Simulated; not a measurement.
# Rh4Pr2, LDA: a self-consistent calculation at fixed positions

Program: an electronic-structure code (development build), plane waves with its own PAW datasets. The cell is strained, with displaced atoms. It was generated, and needn't be a real material.

## Input

Lengths are in Å, energies in eV and positions fractional. Keys for the starting density, mixing and convergence are left out.

```yaml
crystal:
  lattice:
    - [0.033704, 3.842714, 3.830839]
    - [3.968923, -0.087772, 3.952315]
    - [3.850445, 3.845713, 0.030706]
  atoms:
    - { symbol: Rh, position: [0.612486, 0.61079, 0.660033] }
    - { symbol: Rh, position: [0.11374, 0.609583, 0.633009] }
    - { symbol: Rh, position: [0.665006, 0.620927, 0.117945] }
    - { symbol: Rh, position: [0.561215, 0.100758, 0.653177] }
    - { symbol: Pr, position: [0.999864, 0.95453, 0.018332] }
    - { symbol: Pr, position: [0.270925, 0.293849, 0.214985] }
kpoints:
  mp_grid: { grid: [4, 4, 4], shift: [0.5, 0.5, 0.0] }
magnetization:
  spin_polarized: false
scf:
  occupations: { method: fermi_dirac }
  lower_state_search: "off"
hamiltonian:
  pseudopotentials: { kind: paw }
  xc: lda
basis:
  ecutwfc: 420
```

## Result

- Free energy: -38620.8595 eV per cell, -6436.8099 eV per atom (its zero depends on the PAW datasets)
- Energy extrapolated to zero smearing: -38620.4758 eV per cell
- Valence electrons: 94
- k-points at the start of the run: 32
- Spin: not polarised

Electrons near each atom are the smooth valence density's integral over a sphere (radii in Å: Rh 1.40, Pr 1.40). The spheres may overlap, only waves up to 11 Å⁻¹ are summed, and the values aren't ionic charges.

| Atom | Electrons |
|---|---|
| Rh 1 | 16.29 |
| Rh 2 | 16.27 |
| Rh 3 | 16.28 |
| Rh 4 | 16.23 |
| Pr 5 | 10.52 |
| Pr 6 | 10.55 |

Long-wave Fourier components of the smooth valence density, as its integral over the cell times exp(-iG·r), in electrons:

| h k l | d, Å | Re | Im |
|---|---|---|---|
| 0 1 0 | 4.613 | -14.2 | 13.1 |
| 1 1 1 | 4.476 | -4.95 | -12.0 |
| 0 0 1 | 4.430 | -3.82 | 14.3 |
| 1 0 0 | 4.425 | -12.2 | 8.29 |
| 0 1 1 | 3.890 | -1.75 | 1.83 |
| 1 0 1 | 3.887 | 3.40 | -1.40 |
| 1 1 0 | 3.873 | -9.25 | 3.61 |
| 1 2 1 | 2.800 | 9.89 | -4.95 |
| 1 -1 0 | 2.779 | 9.45 | -5.74 |
| 0 1 -1 | 2.775 | 8.71 | 1.03 |
| 1 1 2 | 2.721 | 9.75 | 7.05 |
| 2 1 1 | 2.713 | 5.58 | -0.07 |
| 1 0 -1 | 2.693 | 7.47 | 8.73 |
| 0 2 1 | 2.389 | 15.7 | 17.9 |

This state isn't known to be the ground state.
